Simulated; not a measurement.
# B6Zn8Na2, a composed functional: a self-consistent calculation at fixed positions

Program: an electronic-structure code (development build), plane waves with its own PAW datasets. The cell is a known structure type with other elements put in, at an estimated volume. It was generated, and needn't be a real material.

## Input

Lengths are in Å, energies in eV and positions fractional. Keys for the starting density, mixing and convergence are left out.

```yaml
crystal:
  lattice:
    - [3.72317, 0.0, 0.0]
    - [1.861581, 3.224363, 0.0]
    - [0.0, 0.0, 19.653773]
  atoms:
    - { symbol: B, position: [0.66666, 0.66667, 0.75] }
    - { symbol: B, position: [0.33333, 0.33333, 0.25] }
    - { symbol: B, position: [0.66666, 0.66667, 0.0858] }
    - { symbol: B, position: [0.33333, 0.33333, 0.5858] }
    - { symbol: B, position: [0.66666, 0.66667, 0.4142] }
    - { symbol: B, position: [0.33333, 0.33334, 0.9142] }
    - { symbol: Zn, position: [0.66666, 0.66667, 0.61404] }
    - { symbol: Zn, position: [0.33333, 0.33333, 0.11404] }
    - { symbol: Zn, position: [0.66666, 0.66667, 0.88596] }
    - { symbol: Zn, position: [0.33333, 0.33334, 0.38596] }
    - { symbol: Zn, position: [0.66666, 0.66667, 0.19542] }
    - { symbol: Zn, position: [0.33333, 0.33333, 0.69542] }
    - { symbol: Zn, position: [0.66666, 0.66667, 0.30458] }
    - { symbol: Zn, position: [0.33333, 0.33334, 0.80458] }
    - { symbol: Na, position: [0.0, 0.0, 0.0] }
    - { symbol: Na, position: [0.0, 0.0, 0.5] }
kpoints:
  mp_grid: { grid: [6, 6, 1], shift: [0.0, 0.0, 0.0] }
magnetization:
  spin_polarized: false
scf:
  occupations: { method: fermi_dirac }
  lower_state_search: "off"
hamiltonian:
  pseudopotentials: { kind: paw }
  xc:
    exchange: { pbe: { weight: 1.0, kappa: 0.621, mu: 0.2385 } }
    correlation: pbe
basis:
  ecutwfc: 420
```

## Result

- Free energy: -30487.7141 eV per cell, -1905.4821 eV per atom (its zero depends on the PAW datasets)
- Energy extrapolated to zero smearing: -30487.5561 eV per cell
- Valence electrons: 132
- k-points at the start of the run: 7
- Spin: not polarised

Electrons near each atom are the smooth valence density's integral over a sphere (radii in Å: B 1.15, Zn 1.40, Na 1.40). The spheres may overlap, only waves up to 11 Å⁻¹ are summed, and the values aren't ionic charges.

| Atom | Electrons |
|---|---|
| B 1 | 2.46 |
| B 2 | 2.46 |
| B 3 | 2.53 |
| B 4 | 2.53 |
| B 5 | 2.53 |
| B 6 | 2.53 |
| Zn 7 | 11.48 |
| Zn 8 | 11.48 |
| Zn 9 | 11.48 |
| Zn 10 | 11.48 |
| Zn 11 | 11.68 |
| Zn 12 | 11.68 |
| Zn 13 | 11.68 |
| Zn 14 | 11.68 |
| Na 15 | 8.43 |
| Na 16 | 8.43 |

Long-wave Fourier components of the smooth valence density, as its integral over the cell times exp(-iG·r), in electrons:

| h k l | d, Å | Re | Im |
|---|---|---|---|
| 0 0 2 | 9.827 | -12.3 | 0.00 |
| 0 0 4 | 4.913 | -16.3 | 0.00 |
| 0 0 6 | 3.276 | 6.86 | 0.00 |
| 0 1 0 | 3.224 | -25.7 | 0.00 |
| 1 0 0 | 3.224 | -25.7 | 0.00 |
| 1 1 0 | 3.224 | -25.7 | 0.00 |
| 0 1 1 | 3.182 | 8.75 | 0.00 |
| 0 1 -1 | 3.182 | -8.75 | 0.00 |
| 1 0 1 | 3.182 | 8.75 | 0.00 |
| 1 0 -1 | 3.182 | -8.75 | 0.00 |
| 1 1 1 | 3.182 | -8.75 | 0.00 |
| 1 1 -1 | 3.182 | 8.75 | 0.00 |
| 0 1 2 | 3.064 | 24.3 | 0.00 |
| 0 1 -2 | 3.064 | 24.3 | 0.00 |

This state isn't known to be the ground state.
